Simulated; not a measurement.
# Mn4S8, PBE: a self-consistent calculation at fixed positions

Program: an electronic-structure code (development build), plane waves with its own PAW datasets. The cell is disordered. It was generated, and needn't be a real material.

## Input

Lengths are in Å, energies in eV and positions fractional. Keys for the starting density, mixing and convergence are left out.

```yaml
crystal:
  lattice:
    - [6.529772, 1.075607, -1.115439]
    - [-0.004964, 6.511053, -1.485195]
    - [0.629132, -0.202023, 5.798907]
  atoms:
    - { symbol: Mn, position: [0.483261, 0.392886, 0.633273] }
    - { symbol: Mn, position: [0.864805, 0.072886, 0.442095] }
    - { symbol: Mn, position: [0.615165, 0.73219, 0.44383] }
    - { symbol: Mn, position: [0.641833, 0.059073, 0.91053] }
    - { symbol: S, position: [0.104351, 0.294437, 0.802697] }
    - { symbol: S, position: [0.071116, 0.720453, 0.606309] }
    - { symbol: S, position: [0.381318, 0.065068, 0.273367] }
    - { symbol: S, position: [0.352497, 0.693034, 0.042174] }
    - { symbol: S, position: [0.822611, 0.632598, 0.896875] }
    - { symbol: S, position: [0.064631, 0.000115, 0.006546] }
    - { symbol: S, position: [0.224725, 0.439434, 0.237126] }
    - { symbol: S, position: [0.856527, 0.372116, 0.168377] }
kpoints:
  mp_grid: { grid: [3, 3, 3], shift: [0.5, 0.5, 0.0] }
magnetization:
  spin_polarized: false
scf:
  occupations: { method: fermi_dirac }
  lower_state_search: "off"
hamiltonian:
  pseudopotentials: { kind: paw }
  xc: pbe
basis:
  ecutwfc: 420
```

## Result

- Free energy: -22794.8502 eV per cell, -1899.5708 eV per atom (its zero depends on the PAW datasets)
- Energy extrapolated to zero smearing: -22794.3760 eV per cell
- Valence electrons: 108
- k-points at the start of the run: 14
- Spin: not polarised

Electrons near each atom are the smooth valence density's integral over a sphere (radii in Å: Mn 1.40, S 1.32). The spheres may overlap, only waves up to 11 Å⁻¹ are summed, and the values aren't ionic charges.

| Atom | Electrons |
|---|---|
| Mn 1 | 13.80 |
| Mn 2 | 13.77 |
| Mn 3 | 13.78 |
| Mn 4 | 13.79 |
| S 5 | 5.02 |
| S 6 | 4.98 |
| S 7 | 5.07 |
| S 8 | 5.05 |
| S 9 | 4.96 |
| S 10 | 5.07 |
| S 11 | 5.04 |
| S 12 | 5.08 |

Long-wave Fourier components of the smooth valence density, as its integral over the cell times exp(-iG·r), in electrons:

| h k l | d, Å | Re | Im |
|---|---|---|---|
| 1 0 0 | 6.585 | -10.9 | 17.5 |
| 0 1 0 | 6.350 | 6.82 | -4.88 |
| 0 0 1 | 5.643 | -9.75 | 3.03 |
| 1 1 0 | 5.054 | 5.57 | 11.1 |
| 0 1 -1 | 4.856 | 0.51 | 0.30 |
| 1 0 -1 | 4.323 | 6.86 | -0.85 |
| 1 0 1 | 4.248 | 3.71 | -12.9 |
| 1 1 -1 | 4.233 | 5.62 | -1.80 |
| 1 -1 0 | 4.204 | 9.28 | 17.8 |
| 0 1 1 | 3.780 | 10.7 | -9.00 |
| 1 -1 1 | 3.648 | -13.4 | -3.49 |
| 1 1 1 | 3.424 | -23.2 | 3.66 |
| 2 0 0 | 3.292 | 6.97 | -5.66 |
| 0 2 0 | 3.175 | 5.57 | -9.10 |

This state isn't known to be the ground state.
